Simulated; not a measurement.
# Pb2Ni3S2, r2SCAN: a self-consistent calculation at fixed positions

Program: an electronic-structure code (development build), plane waves with its own PAW datasets. The cell matches entry 9000048 of the Crystallography Open Database, at 1.012 times its volume per atom.

## Input

Lengths are in Å, energies in eV and positions fractional. Keys for the starting density, mixing and convergence are left out.

```yaml
crystal:
  lattice:
    - [5.5990229, 0.0, 0.0]
    - [2.79951145, 4.84889842, 0.0]
    - [2.79951145, 1.61629613, 4.5715781]
  atoms:
    - { symbol: Pb, position: [0.0, 0.0, 0.0] }
    - { symbol: Pb, position: [0.5, 0.5, 0.5] }
    - { symbol: Ni, position: [0.5, 0.0, 0.0] }
    - { symbol: Ni, position: [0.0, 0.5, 0.0] }
    - { symbol: Ni, position: [0.0, 0.0, 0.5] }
    - { symbol: S, position: [0.285, 0.285, 0.285] }
    - { symbol: S, position: [0.715, 0.715, 0.715] }
kpoints:
  mp_grid: { grid: [4, 4, 4], shift: [0.0, 0.0, 0.0] }
magnetization:
  spin_polarized: true
scf:
  occupations: { method: fermi_dirac }
hamiltonian:
  pseudopotentials: { kind: paw }
  xc: r2scan
basis:
  ecutwfc: 500
```

## Result

- Free energy: -43191.4927 eV per cell, -6170.2132 eV per atom (its zero depends on the PAW datasets)
- Energy extrapolated to zero smearing: -43191.4303 eV per cell
- Valence electrons: 94
- k-points at the start of the run: 13
- Spin: collinear, with every site's spin moment under 0.01 μB

Electrons near each atom are the smooth valence density's integral over a sphere (radii in Å: Pb 1.40, Ni 1.38, S 1.32). The spheres may overlap, only waves up to 11 Å⁻¹ are summed, and the values aren't ionic charges.

| Atom | Electrons |
|---|---|
| Pb 1 | 12.00 |
| Pb 2 | 12.04 |
| Ni 3 | 17.72 |
| Ni 4 | 17.72 |
| Ni 5 | 17.72 |
| S 6 | 5.40 |
| S 7 | 5.40 |

Long-wave Fourier components of the smooth valence density, as its integral over the cell times exp(-iG·r), in electrons:

| h k l | d, Å | Re | Im |
|---|---|---|---|
| 1 1 1 | 4.572 | -42.3 | 0.00 |
| 0 1 0 | 4.572 | 14.0 | 0.00 |
| 1 0 0 | 4.572 | 14.0 | 0.00 |
| 0 0 1 | 4.572 | 14.0 | 0.00 |
| 1 1 0 | 3.959 | -3.06 | 0.00 |
| 0 1 1 | 3.959 | -3.06 | 0.00 |
| 1 0 1 | 3.959 | -3.06 | 0.00 |
| 1 2 1 | 2.800 | 3.57 | 0.00 |
| 1 1 2 | 2.800 | 3.57 | 0.00 |
| 2 1 1 | 2.800 | 3.57 | 0.00 |
| 0 1 -1 | 2.800 | 5.20 | 0.00 |
| 1 0 -1 | 2.800 | 5.20 | 0.00 |
| 1 -1 0 | 2.800 | 5.20 | 0.00 |
| 2 2 1 | 2.387 | 8.99 | 0.00 |

This state isn't known to be the ground state.
